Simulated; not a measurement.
# Mo12P4, r2SCAN: a self-consistent calculation at fixed positions

Program: an electronic-structure code (development build), plane waves with its own PAW datasets. The cell is strained, with displaced atoms. It was generated, and needn't be a real material.

## Input

Lengths are in Å, energies in eV and positions fractional. Keys for the starting density, mixing and convergence are left out.

```yaml
crystal:
  lattice:
    - [0.020148, 0.044146, 4.868279]
    - [4.759608, -4.739266, 2.409786]
    - [4.806537, 4.806343, -2.368891]
  atoms:
    - { symbol: Mo, position: [0.345279, 0.029738, 0.186458] }
    - { symbol: Mo, position: [0.622967, 0.194831, 0.994298] }
    - { symbol: Mo, position: [0.16772, 0.987005, 0.791287] }
    - { symbol: Mo, position: [0.822955, 0.827339, 0.992609] }
    - { symbol: Mo, position: [0.59215, 0.000985, 0.615097] }
    - { symbol: Mo, position: [0.420084, 0.606666, 0.999262] }
    - { symbol: Mo, position: [0.966484, 0.001891, 0.407999] }
    - { symbol: Mo, position: [0.03832, 0.41057, 0.000204] }
    - { symbol: Mo, position: [0.461872, 0.387397, 0.355139] }
    - { symbol: Mo, position: [0.157972, 0.360962, 0.66087] }
    - { symbol: Mo, position: [0.479539, 0.66771, 0.634705] }
    - { symbol: Mo, position: [0.871517, 0.635448, 0.347595] }
    - { symbol: P, position: [0.99433, 0.278334, 0.306155] }
    - { symbol: P, position: [0.741727, 0.264027, 0.715248] }
    - { symbol: P, position: [0.007251, 0.70892, 0.704904] }
    - { symbol: P, position: [0.263452, 0.696258, 0.272409] }
kpoints:
  mp_grid: { grid: [4, 3, 3], shift: [0.5, 0.5, 0.0] }
magnetization:
  spin_polarized: false
scf:
  occupations: { method: fermi_dirac }
  lower_state_search: "off"
hamiltonian:
  pseudopotentials: { kind: paw }
  xc: r2scan
basis:
  ecutwfc: 500
```

## Result

- Free energy: -62650.4445 eV per cell, -3915.6528 eV per atom (its zero depends on the PAW datasets)
- Energy extrapolated to zero smearing: -62650.2744 eV per cell
- Valence electrons: 188
- k-points at the start of the run: 18
- Spin: not polarised

Electrons near each atom are the smooth valence density's integral over a sphere (radii in Å: Mo 1.40, P 1.39). The spheres may overlap, only waves up to 11 Å⁻¹ are summed, and the values aren't ionic charges.

| Atom | Electrons |
|---|---|
| Mo 1 | 12.84 |
| Mo 2 | 13.02 |
| Mo 3 | 13.24 |
| Mo 4 | 13.00 |
| Mo 5 | 13.28 |
| Mo 6 | 13.08 |
| Mo 7 | 13.07 |
| Mo 8 | 12.97 |
| Mo 9 | 13.18 |
| Mo 10 | 13.05 |
| Mo 11 | 13.02 |
| Mo 12 | 13.04 |
| P 13 | 5.65 |
| P 14 | 5.69 |
| P 15 | 5.83 |
| P 16 | 5.95 |

Long-wave Fourier components of the smooth valence density, as the integral over the cell of the density times exp(-iG·r), in electrons:

| h k l | d, Å | Re | Im |
|---|---|---|---|
| 0 0 1 | 6.819 | 4.31 | 2.93 |
| 0 1 0 | 6.725 | 3.96 | 1.13 |
| 0 1 -1 | 4.794 | -0.59 | -7.08 |
| 0 1 1 | 4.783 | -3.78 | 3.54 |
| 1 0 0 | 4.373 | -2.95 | -5.79 |
| 1 1 0 | 4.353 | -4.82 | 7.25 |
| 1 0 -1 | 4.324 | -5.18 | 1.51 |
| 1 1 -1 | 4.309 | -7.46 | 0.76 |
| 0 0 2 | 3.410 | 7.89 | -0.97 |
| 0 2 0 | 3.362 | 14.5 | -1.41 |
| 1 0 1 | 3.260 | 3.78 | -1.54 |
| 1 1 1 | 3.249 | 3.54 | 1.48 |
| 1 -1 0 | 3.227 | 8.35 | 5.81 |
| 1 -1 -1 | 3.205 | 8.00 | 2.86 |

This state isn't known to be the ground state.
